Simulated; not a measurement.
# AsPt3Sb4Fe4, PBE: a self-consistent calculation at fixed positions

Program: an electronic-structure code (development build), plane waves with its own PAW datasets. The cell is a crystal's, with a point defect. It was generated, and needn't be a real material.

## Input

Lengths are in Å, energies in eV and positions fractional. Keys for the starting density, mixing and convergence are left out.

```yaml
crystal:
  lattice:
    - [6.562293, 0.00183, 0.002353]
    - [0.00183, 6.532857, 0.015045]
    - [0.002353, 0.015045, 6.561931]
  atoms:
    - { symbol: As, position: [0.015411, 0.987467, 0.982165] }
    - { symbol: Pt, position: [0.450714, 0.998087, 0.526814] }
    - { symbol: Pt, position: [0.523404, 0.514442, 0.981231] }
    - { symbol: Pt, position: [0.006851, 0.501058, 0.528499] }
    - { symbol: Sb, position: [0.347855, 0.332887, 0.406964] }
    - { symbol: Sb, position: [0.190455, 0.628267, 0.886373] }
    - { symbol: Sb, position: [0.823257, 0.127053, 0.616182] }
    - { symbol: Sb, position: [0.622586, 0.865828, 0.089345] }
    - { symbol: Fe, position: [0.620167, 0.601477, 0.599567] }
    - { symbol: Fe, position: [0.853955, 0.403032, 0.125358] }
    - { symbol: Fe, position: [0.15789, 0.880625, 0.39236] }
    - { symbol: Fe, position: [0.38535, 0.129258, 0.885765] }
kpoints:
  mp_grid: { grid: [3, 3, 3], shift: [0.5, 0.0, 0.5] }
magnetization:
  spin_polarized: false
scf:
  occupations: { method: fermi_dirac }
  lower_state_search: "off"
hamiltonian:
  pseudopotentials: { kind: paw }
  xc: pbe
basis:
  ecutwfc: 420
```

## Result

- Free energy: -86274.0162 eV per cell, -7189.5013 eV per atom (its zero depends on the PAW datasets)
- Energy extrapolated to zero smearing: -86273.4948 eV per cell
- Valence electrons: 193
- k-points at the start of the run: 14
- Spin: not polarised

Electrons near each atom are the smooth valence density's integral over a sphere (radii in Å: As 1.40, Pt 1.40, Sb 1.40, Fe 1.40). The spheres may overlap, only waves up to 11 Å⁻¹ are summed, and the values aren't ionic charges.

| Atom | Electrons |
|---|---|
| As 1 | 13.93 |
| Pt 2 | 17.20 |
| Pt 3 | 17.19 |
| Pt 4 | 16.90 |
| Sb 5 | 13.14 |
| Sb 6 | 13.15 |
| Sb 7 | 12.96 |
| Sb 8 | 13.06 |
| Fe 9 | 15.16 |
| Fe 10 | 15.09 |
| Fe 11 | 15.36 |
| Fe 12 | 15.29 |

Long-wave Fourier components of the smooth valence density, as its integral over the cell times exp(-iG·r), in electrons:

| h k l | d, Å | Re | Im |
|---|---|---|---|
| 1 0 0 | 6.562 | -12.8 | -6.85 |
| 0 0 1 | 6.562 | -3.86 | 10.8 |
| 0 1 0 | 6.533 | -3.25 | 1.00 |
| 1 0 1 | 4.642 | -3.42 | -1.92 |
| 0 1 1 | 4.640 | -1.56 | 3.62 |
| 1 0 -1 | 4.638 | -5.26 | 15.7 |
| 1 1 0 | 4.631 | -0.78 | -12.8 |
| 1 -1 0 | 4.628 | -6.41 | -13.8 |
| 0 1 -1 | 4.619 | -3.28 | 3.17 |
| 1 1 1 | 3.790 | 11.1 | 2.31 |
| 1 -1 -1 | 3.787 | 23.0 | 3.71 |
| 1 -1 1 | 3.777 | 13.8 | 5.42 |
| 1 1 -1 | 3.777 | 24.8 | -0.61 |
| 2 0 0 | 3.281 | 21.8 | 1.41 |

This state isn't known to be the ground state.
